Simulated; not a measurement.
# Cd2Sb4S6Br4, r2SCAN: a self-consistent calculation at fixed positions

Program: an electronic-structure code (development build), plane waves with its own PAW datasets. The cell is a known structure type with other elements put in, at an estimated volume. It was generated, and needn't be a real material.

## Input

Lengths are in Å, energies in eV and positions fractional. Keys for the starting density, mixing and convergence are left out.

```yaml
crystal:
  lattice:
    - [0.0, 3.922616, 0.0]
    - [10.229395, -1.961308, 0.0]
    - [-4.490694, 1.961308, -10.35289]
  atoms:
    - { symbol: Cd, position: [0.3494, 0.15202, 0.45322] }
    - { symbol: Cd, position: [0.6506, 0.84798, 0.54678] }
    - { symbol: Sb, position: [0.04515, 0.3076, 0.2173] }
    - { symbol: Sb, position: [0.95485, 0.6924, 0.7827] }
    - { symbol: Sb, position: [0.70357, 0.31698, 0.90984] }
    - { symbol: Sb, position: [0.29643, 0.68302, 0.09016] }
    - { symbol: S, position: [0.32098, 0.50351, 0.86155] }
    - { symbol: S, position: [0.67902, 0.49649, 0.13845] }
    - { symbol: S, position: [0.09883, 0.1723, 0.97464] }
    - { symbol: S, position: [0.90117, 0.8277, 0.02536] }
    - { symbol: S, position: [0.45991, 0.13546, 0.21564] }
    - { symbol: S, position: [0.54009, 0.86454, 0.78436] }
    - { symbol: Br, position: [0.21239, 0.07395, 0.64917] }
    - { symbol: Br, position: [0.78761, 0.92605, 0.35083] }
    - { symbol: Br, position: [0.89597, 0.3383, 0.54636] }
    - { symbol: Br, position: [0.10403, 0.6617, 0.45364] }
kpoints:
  mp_grid: { grid: [5, 2, 2], shift: [0.5, 0.5, 0.0] }
magnetization:
  spin_polarized: false
scf:
  occupations: { method: fermi_dirac }
  lower_state_search: "off"
hamiltonian:
  pseudopotentials: { kind: paw }
  xc: r2scan
basis:
  ecutwfc: 500
```

## Result

- Free energy: -59148.2621 eV per cell, -3696.7664 eV per atom (its zero depends on the PAW datasets)
- Energy extrapolated to zero smearing: -59148.2621 eV per cell
- Valence electrons: 164
- k-points at the start of the run: 10
- Spin: not polarised

Electrons near each atom are the smooth valence density's integral over a sphere (radii in Å: Cd 1.40, Sb 1.40, S 1.32, Br 1.40). The spheres may overlap, only waves up to 11 Å⁻¹ are summed, and the values aren't ionic charges.

| Atom | Electrons |
|---|---|
| Cd 1 | 18.67 |
| Cd 2 | 18.67 |
| Sb 3 | 12.86 |
| Sb 4 | 12.86 |
| Sb 5 | 12.84 |
| Sb 6 | 12.84 |
| S 7 | 5.26 |
| S 8 | 5.26 |
| S 9 | 5.24 |
| S 10 | 5.24 |
| S 11 | 5.24 |
| S 12 | 5.24 |
| Br 13 | 6.15 |
| Br 14 | 6.15 |
| Br 15 | 6.14 |
| Br 16 | 6.14 |

Long-wave Fourier components of the smooth valence density, as the integral over the cell of the density times exp(-iG·r), in electrons:

| h k l | d, Å | Re | Im |
|---|---|---|---|
| 0 0 1 | 10.353 | -6.62 | 0.00 |
| 0 1 0 | 9.385 | 6.82 | 0.00 |
| 0 1 -1 | 8.947 | -13.4 | 0.00 |
| 0 1 1 | 5.885 | -48.8 | 0.00 |
| 0 1 -2 | 5.565 | -3.66 | 0.00 |
| 0 0 2 | 5.176 | 21.1 | 0.00 |
| 0 2 -1 | 5.105 | 1.86 | 0.00 |
| 0 2 0 | 4.692 | -39.4 | 0.00 |
| 0 2 -2 | 4.473 | -14.2 | 0.00 |
| 0 1 2 | 3.921 | 28.0 | 0.00 |
| 1 0 0 | 3.832 | 0.16 | 0.00 |
| 1 -1 1 | 3.832 | 0.16 | 0.00 |
| 0 1 -3 | 3.760 | -18.5 | 0.00 |
| 0 2 1 | 3.749 | -9.57 | 0.00 |

This state isn't known to be the ground state.
